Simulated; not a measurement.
# CrCuO2, PBE: a self-consistent calculation at fixed positions

Program: an electronic-structure code (development build), plane waves with its own PAW datasets. The cell is a known structure type with other elements put in, at an estimated volume. It was generated, and needn't be a real material.

## Input

Lengths are in Å, energies in eV and positions fractional. Keys for the starting density, mixing and convergence are left out.

```yaml
crystal:
  lattice:
    - [0.76799384, -2.92428724, 0.0]
    - [0.0, 1.56298872, -2.58812168]
    - [5.18343272, 2.92428724, 0.0]
  atoms:
    - { symbol: Cr, position: [0.0, 0.0, 0.0], spin: 3, spin_axis: [1.0, 0.0, 0.0] }
    - { symbol: Cu, position: [0.5, 0.5, 0.5], spin: 1, spin_axis: [1.0, 0.0, 0.0] }
    - { symbol: O, position: [0.1111, 0.8889, 0.3333] }
    - { symbol: O, position: [0.8889, 0.1111, 0.6667] }
kpoints:
  mp_grid: { grid: [7, 7, 3], shift: [0.0, 0.0, 0.5] }
magnetization:
  noncollinear: true
  spin_orbit: false
  spin_spiral: { q: [0.279, 0.186, -0.375] }
scf:
  occupations: { method: fermi_dirac }
hamiltonian:
  pseudopotentials: { kind: paw }
  xc: pbe
basis:
  ecutwfc: 420
```

## Result

- Free energy: -11135.1887 eV per cell, -2783.7972 eV per atom (its zero depends on the PAW datasets)
- Energy extrapolated to zero smearing: -11135.1401 eV per cell
- Valence electrons: 45
- k-points at the start of the run: 74
- Spin: spinor wavefunctions

Electrons near each atom are the smooth valence density's integral over a sphere (radii in Å: Cr 1.40, Cu 1.40, O 0.95). The spheres may overlap, only waves up to 11 Å⁻¹ are summed, and the values aren't ionic charges. The spin moments are the program's own, under a smooth weight round each atom that overlaps its neighbours', so an atom can show some of a neighbour's spin and they needn't add up to the total. Each is in the spiral's frame at its atom.

| Atom | Electrons | Spin moment (x, y, z), μB |
|---|---|---|
| Cr 1 | 13.52 | 2.65, 0.00, 0.00 |
| Cu 2 | 19.29 | -0.31, 0.00, 0.00 |
| O 3 | 5.69 | -0.02, 0.03, 0.00 |
| O 4 | 5.69 | -0.02, -0.03, 0.00 |

Long-wave Fourier components of the smooth valence density, as its integral over the cell times exp(-iG·r), in electrons:

| h k l | d, Å | Re | Im |
|---|---|---|---|
| 0 0 1 | 5.690 | -10.7 | 0.00 |
| 0 0 2 | 2.845 | 18.8 | 0.00 |
| 0 1 0 | 2.588 | 1.05 | 0.00 |
| 1 0 0 | 2.588 | 1.05 | 0.00 |
| 1 -1 -1 | 2.588 | 1.06 | 0.00 |
| 0 1 1 | 2.503 | 22.7 | 0.00 |
| 1 0 -1 | 2.503 | 22.7 | 0.00 |
| 1 -1 0 | 2.503 | 22.7 | 0.00 |
| 0 1 -1 | 2.232 | 13.3 | 0.00 |
| 1 0 1 | 2.232 | 13.2 | 0.00 |
| 1 -1 -2 | 2.232 | 13.3 | 0.00 |
| 0 1 2 | 2.078 | -10.7 | 0.00 |
| 1 0 -2 | 2.078 | -10.7 | 0.00 |
| 1 -1 1 | 2.078 | -10.7 | 0.00 |

This state isn't known to be the ground state.
